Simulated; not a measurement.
# Co2Se8Sn2Cu4, PBE: a self-consistent calculation at fixed positions

Program: an electronic-structure code (development build), plane waves with its own PAW datasets. The cell is a slab in vacuum. It was generated, and needn't be a real material.

## Input

Lengths are in Å, energies in eV and positions fractional. Keys for the starting density, mixing and convergence are left out.

```yaml
crystal:
  lattice:
    - [5.485723, 0.0, 0.0]
    - [2.750222, -6.531287, 0.0]
    - [0.0, 0.0, 21.121568]
  atoms:
    - { symbol: Co, position: [0.781763, 0.43776, 0.225968], spin: 3.0 }
    - { symbol: Co, position: [0.558984, 0.888899, 0.463022], spin: 3.0 }
    - { symbol: Se, position: [0.287531, 0.891085, 0.074846], spin: 0.0 }
    - { symbol: Se, position: [0.061922, 0.349782, 0.312968], spin: 0.0 }
    - { symbol: Se, position: [0.617333, 0.287093, 0.010776], spin: 0.0 }
    - { symbol: Se, position: [0.406709, 0.738322, 0.251795], spin: 0.0 }
    - { symbol: Se, position: [0.69972, 0.115429, 0.198424], spin: 0.0 }
    - { symbol: Se, position: [0.473987, 0.584731, 0.435921], spin: 0.0 }
    - { symbol: Se, position: [0.981973, 0.527902, 0.133889], spin: 0.0 }
    - { symbol: Se, position: [0.754255, 0.980529, 0.374974], spin: 0.0 }
    - { symbol: Sn, position: [0.398753, 0.199099, 0.105357], spin: 0.0 }
    - { symbol: Sn, position: [0.167552, 0.657383, 0.341172], spin: 0.0 }
    - { symbol: Cu, position: [0.706543, 0.591624, 0.04666], spin: 1.0 }
    - { symbol: Cu, position: [0.475098, 0.051177, 0.280827], spin: 1.0 }
    - { symbol: Cu, position: [0.087686, 0.817772, 0.165769], spin: 1.0 }
    - { symbol: Cu, position: [0.871822, 0.282569, 0.402871], spin: 1.0 }
kpoints:
  mp_grid: { grid: [4, 3, 1], shift: [0.5, 0.0, 0.0] }
magnetization:
  spin_polarized: true
scf:
  occupations: { method: methfessel_paxton, width: 0.2756 }
hamiltonian:
  pseudopotentials: { kind: paw }
  xc: pbe
basis:
  ecutwfc: 420
```

## Result

- Free energy: -92553.1073 eV per cell, -5784.5692 eV per atom (its zero depends on the PAW datasets)
- Energy extrapolated to zero smearing: -92553.1160 eV per cell
- Valence electrons: 266
- k-points at the start of the run: 6
- Spin: collinear

Electrons near each atom are the smooth valence density's integral over a sphere (radii in Å: Co 1.39, Se 1.40, Sn 1.40, Cu 1.40). The spheres may overlap, only waves up to 11 Å⁻¹ are summed, and the values aren't ionic charges. The spin moments are the program's own, from other spheres that don't overlap.

| Atom | Electrons | Spin moment, μB |
|---|---|---|
| Co 1 | 16.45 | 1.99 |
| Co 2 | 16.09 | 1.91 |
| Se 3 | 15.00 | -0.01 |
| Se 4 | 15.21 | 0.05 |
| Se 5 | 14.91 | -0.03 |
| Se 6 | 15.18 | 0.05 |
| Se 7 | 15.21 | 0.04 |
| Se 8 | 15.06 | 0.05 |
| Se 9 | 15.13 | 0.04 |
| Se 10 | 15.10 | 0.04 |
| Sn 11 | 12.33 | 0.00 |
| Sn 12 | 12.35 | 0.00 |
| Cu 13 | 18.36 | -0.03 |
| Cu 14 | 18.63 | 0.05 |
| Cu 15 | 18.60 | 0.05 |
| Cu 16 | 18.41 | 0.06 |

Long-wave Fourier components of the smooth valence density, as its integral over the cell times exp(-iG·r), in electrons:

| h k l | d, Å | Re | Im |
|---|---|---|---|
| 0 0 1 | 21.122 | 11.6 | -175 |
| 0 0 2 | 10.561 | -12.9 | -1.52 |
| 0 0 3 | 7.040 | 8.10 | -47.3 |
| 0 1 0 | 6.531 | -2.94 | 5.36 |
| 0 1 1 | 6.240 | -9.80 | -6.00 |
| 0 1 -1 | 6.240 | -15.5 | -0.85 |
| 0 1 2 | 5.555 | 4.69 | 8.13 |
| 0 1 -2 | 5.555 | -24.6 | 1.51 |
| 0 0 4 | 5.280 | -0.43 | 3.80 |
| 1 1 0 | 5.060 | 4.09 | -21.8 |
| 1 0 0 | 5.056 | -25.6 | 30.2 |
| 1 1 1 | 4.921 | -2.83 | 3.34 |
| 1 1 -1 | 4.921 | 12.4 | -0.35 |
| 1 0 1 | 4.917 | 12.5 | -3.93 |

This state isn't known to be the ground state.
